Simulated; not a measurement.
# Ce2Cd2Cs2Se6, a composed functional: a self-consistent calculation at fixed positions

Program: an electronic-structure code (development build), plane waves with its own PAW datasets. The cell is disordered. It was generated, and needn't be a real material.

## Input

Lengths are in Å, energies in eV and positions fractional. Keys for the starting density, mixing and convergence are left out.

```yaml
crystal:
  lattice:
    - [7.045227, 0.549028, -0.598079]
    - [0.201624, 7.498587, 0.377144]
    - [0.557038, -0.462011, 7.432368]
  atoms:
    - { symbol: Ce, position: [0.608938, 0.597107, 0.918418] }
    - { symbol: Ce, position: [0.775374, 0.474059, 0.465464] }
    - { symbol: Cd, position: [0.635415, 0.056327, 0.088265] }
    - { symbol: Cd, position: [0.947715, 0.074641, 0.359934] }
    - { symbol: Cs, position: [0.160726, 0.380592, 0.086518] }
    - { symbol: Cs, position: [0.124659, 0.772146, 0.693069] }
    - { symbol: Se, position: [0.436079, 0.717558, 0.303938] }
    - { symbol: Se, position: [0.349369, 0.393676, 0.508395] }
    - { symbol: Se, position: [0.389717, 0.116603, 0.771737] }
    - { symbol: Se, position: [0.746837, 0.09126, 0.679493] }
    - { symbol: Se, position: [0.888856, 0.761486, 0.188257] }
    - { symbol: Se, position: [0.203564, 0.927202, 0.109819] }
kpoints:
  mp_grid: { grid: [3, 3, 3], shift: [0.0, 0.5, 0.5] }
magnetization:
  spin_polarized: false
scf:
  occupations: { method: fermi_dirac }
  lower_state_search: "off"
hamiltonian:
  pseudopotentials: { kind: paw }
  xc:
    exchange: { pbe: { weight: 1.0, kappa: 0.73, mu: 0.1057 } }
    correlation: pbesol
basis:
  ecutwfc: 420
```

## Result

- Free energy: -72885.8763 eV per cell, -6073.8230 eV per atom (its zero depends on the PAW datasets)
- Energy extrapolated to zero smearing: -72885.4444 eV per cell
- Valence electrons: 178
- k-points at the start of the run: 14
- Spin: not polarised

Electrons near each atom are the smooth valence density's integral over a sphere (radii in Å: Ce 1.40, Cd 1.40, Cs 1.40, Se 1.40). The spheres may overlap, only waves up to 11 Å⁻¹ are summed, and the values aren't ionic charges.

| Atom | Electrons |
|---|---|
| Ce 1 | 9.24 |
| Ce 2 | 9.27 |
| Cd 3 | 18.60 |
| Cd 4 | 18.75 |
| Cs 5 | 6.70 |
| Cs 6 | 6.69 |
| Se 7 | 14.86 |
| Se 8 | 14.79 |
| Se 9 | 14.79 |
| Se 10 | 14.84 |
| Se 11 | 14.98 |
| Se 12 | 14.88 |

Long-wave Fourier components of the smooth valence density, as its integral over the cell times exp(-iG·r), in electrons:

| h k l | d, Å | Re | Im |
|---|---|---|---|
| 0 1 0 | 7.473 | 35.1 | 0.13 |
| 0 0 1 | 7.466 | -0.62 | -26.7 |
| 1 0 0 | 7.056 | -10.3 | 7.32 |
| 1 1 0 | 5.406 | 14.4 | 18.5 |
| 0 1 -1 | 5.304 | -6.30 | 20.6 |
| 0 1 1 | 5.260 | 47.0 | 11.1 |
| 1 0 -1 | 5.164 | -10.5 | 19.3 |
| 1 0 1 | 5.093 | -4.09 | -18.8 |
| 1 -1 0 | 4.893 | 8.15 | 4.83 |
| 1 1 -1 | 4.414 | -10.1 | 12.1 |
| 1 1 1 | 4.345 | -33.7 | -16.5 |
| 1 -1 -1 | 4.100 | -31.7 | -4.14 |
| 1 -1 1 | 4.085 | -0.30 | -29.6 |
| 0 2 0 | 3.736 | 17.9 | -25.6 |

This state isn't known to be the ground state.
